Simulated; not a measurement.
# Li2B6Pd2, r2SCAN: a self-consistent calculation at fixed positions

Program: an electronic-structure code (development build), plane waves with its own PAW datasets. The cell is a known structure type with other elements put in, at an estimated volume. It was generated, and needn't be a real material.

## Input

Lengths are in Å, energies in eV and positions fractional. Keys for the starting density, mixing and convergence are left out.

```yaml
crystal:
  lattice:
    - [3.58181872, 3.58181872, 0.0]
    - [-3.58181872, 3.58181872, 0.0]
    - [1.79090936, 1.79090936, -4.55334333]
  atoms:
    - { symbol: Li, position: [0.126, 0.5, 0.748] }
    - { symbol: Li, position: [0.626, 0.0, 0.748] }
    - { symbol: B, position: [0.002, 0.75, 0.496] }
    - { symbol: B, position: [0.502, 0.25, 0.496] }
    - { symbol: B, position: [0.002, 0.25, 0.496] }
    - { symbol: B, position: [0.502, 0.75, 0.496] }
    - { symbol: Pd, position: [0.0, 0.0, 0.0], spin: 1.0 }
    - { symbol: Pd, position: [0.5, 0.5, 0.0], spin: 1.0 }
    - { symbol: B, position: [0.391, 0.0, 0.218] }
    - { symbol: B, position: [0.891, 0.5, 0.218] }
kpoints:
  mp_grid: { grid: [4, 4, 4], shift: [0.0, 0.0, 0.0] }
magnetization:
  spin_polarized: true
scf:
  occupations: { method: fermi_dirac }
hamiltonian:
  pseudopotentials: { kind: paw }
  xc: r2scan
basis:
  ecutwfc: 500
```

## Result

- Free energy: -15307.9780 eV per cell, -1530.7978 eV per atom (its zero depends on the PAW datasets)
- Energy extrapolated to zero smearing: -15307.8952 eV per cell
- Valence electrons: 60
- k-points at the start of the run: 21
- Spin: collinear, with every site's spin moment under 0.01 μB

Electrons near each atom are the smooth valence density's integral over a sphere (radii in Å: Li 1.40, B 1.15, Pd 1.40). The spheres may overlap, only waves up to 11 Å⁻¹ are summed, and the values aren't ionic charges.

| Atom | Electrons |
|---|---|
| Li 1 | 3.59 |
| Li 2 | 3.59 |
| B 3 | 2.27 |
| B 4 | 2.27 |
| B 5 | 2.27 |
| B 6 | 2.27 |
| Pd 7 | 17.02 |
| Pd 8 | 17.02 |
| B 9 | 2.36 |
| B 10 | 2.36 |

Long-wave Fourier components of the smooth valence density, as its integral over the cell times exp(-iG·r), in electrons:

| h k l | d, Å | Re | Im |
|---|---|---|---|
| 0 0 1 | 4.553 | 22.0 | 0.58 |
| 1 1 0 | 3.333 | 20.0 | 0.98 |
| 1 1 1 | 3.333 | 20.0 | -0.98 |
| 1 -1 0 | 3.333 | 20.0 | 0.98 |
| 1 -1 1 | 3.333 | 20.0 | -0.98 |
| 0 2 0 | 2.533 | 21.7 | 0.00 |
| 2 0 1 | 2.533 | 21.7 | 0.00 |
| 1 1 2 | 2.316 | 21.1 | -1.08 |
| 1 1 -1 | 2.316 | 21.1 | 1.08 |
| 1 -1 -1 | 2.316 | 21.1 | 1.08 |
| 1 -1 2 | 2.316 | 21.1 | -1.08 |
| 0 0 2 | 2.277 | 15.9 | -0.69 |
| 0 2 1 | 2.213 | 19.6 | 1.97 |
| 0 2 -1 | 2.213 | 19.6 | -1.97 |

This state isn't known to be the ground state.
